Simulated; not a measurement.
# FeO2, a composed functional: a self-consistent calculation at fixed positions

Program: an electronic-structure code (development build), plane waves with its own PAW datasets. The cell is a crystal's, with a point defect. It was generated, and needn't be a real material.

## Input

Lengths are in Å, energies in eV and positions fractional. Keys for the starting density, mixing and convergence are left out.

```yaml
crystal:
  lattice:
    - [0.074064, 2.312112, 2.303812]
    - [2.292524, 0.053414, 2.324463]
    - [2.348942, 2.389181, -0.003004]
  atoms:
    - { symbol: Fe, position: [0.029905, 0.015635, 0.996731], spin: 4.0 }
    - { symbol: O, position: [0.238345, 0.223431, 0.220061] }
    - { symbol: O, position: [0.726394, 0.761375, 0.727931] }
kpoints:
  mp_grid: { grid: [7, 7, 7], shift: [0, 0, 0] }
magnetization:
  spin_polarized: true
scf:
  occupations: { method: fermi_dirac }
hamiltonian:
  pseudopotentials: { kind: paw }
  xc:
    exchange: pbe
    correlation: pbe
    exx: { coeff: 0.153, omega: 0.224 }
basis:
  ecutwfc: 420
```

## Result

- Free energy: -5610.4924 eV per cell, -1870.1641 eV per atom (its zero depends on the PAW datasets)
- Energy extrapolated to zero smearing: -5610.4866 eV per cell
- Valence electrons: 28
- k-points at the start of the run: 172
- Spin: collinear
- Total spin moment of the cell: about 4.0 μB

Electrons near each atom are the smooth valence density's integral over a sphere (radii in Å: Fe 1.40, O 0.95). The spheres may overlap, only waves up to 11 Å⁻¹ are summed, and the values aren't ionic charges. The spin moments are the program's own, from other spheres that don't overlap.

| Atom | Electrons | Spin moment, μB |
|---|---|---|
| Fe 1 | 16.79 | 3.16 |
| O 2 | 5.79 | 0.16 |
| O 3 | 5.79 | 0.17 |

Long-wave Fourier components of the smooth valence density, as its integral over the cell times exp(-iG·r), in electrons:

| h k l | d, Å | Re | Im |
|---|---|---|---|
| 0 0 1 | 2.716 | 10.7 | 0.27 |
| 1 1 1 | 2.712 | 9.31 | -3.00 |
| 0 1 0 | 2.629 | 11.2 | -0.95 |
| 1 0 0 | 2.598 | 9.77 | -1.90 |
| 1 0 1 | 2.321 | 2.32 | -3.59 |
| 1 1 0 | 2.316 | 1.90 | -3.85 |
| 0 1 1 | 2.281 | 2.37 | -2.23 |
| 1 1 2 | 1.675 | 10.7 | 0.43 |
| 0 1 -1 | 1.648 | 11.0 | -1.30 |
| 1 2 1 | 1.632 | 10.2 | -0.86 |
| 2 1 1 | 1.631 | 9.93 | -1.14 |
| 1 0 -1 | 1.618 | 10.7 | -1.59 |
| 1 -1 0 | 1.583 | 10.4 | -0.32 |
| 1 0 2 | 1.423 | 5.33 | -0.82 |

This state isn't known to be the ground state.
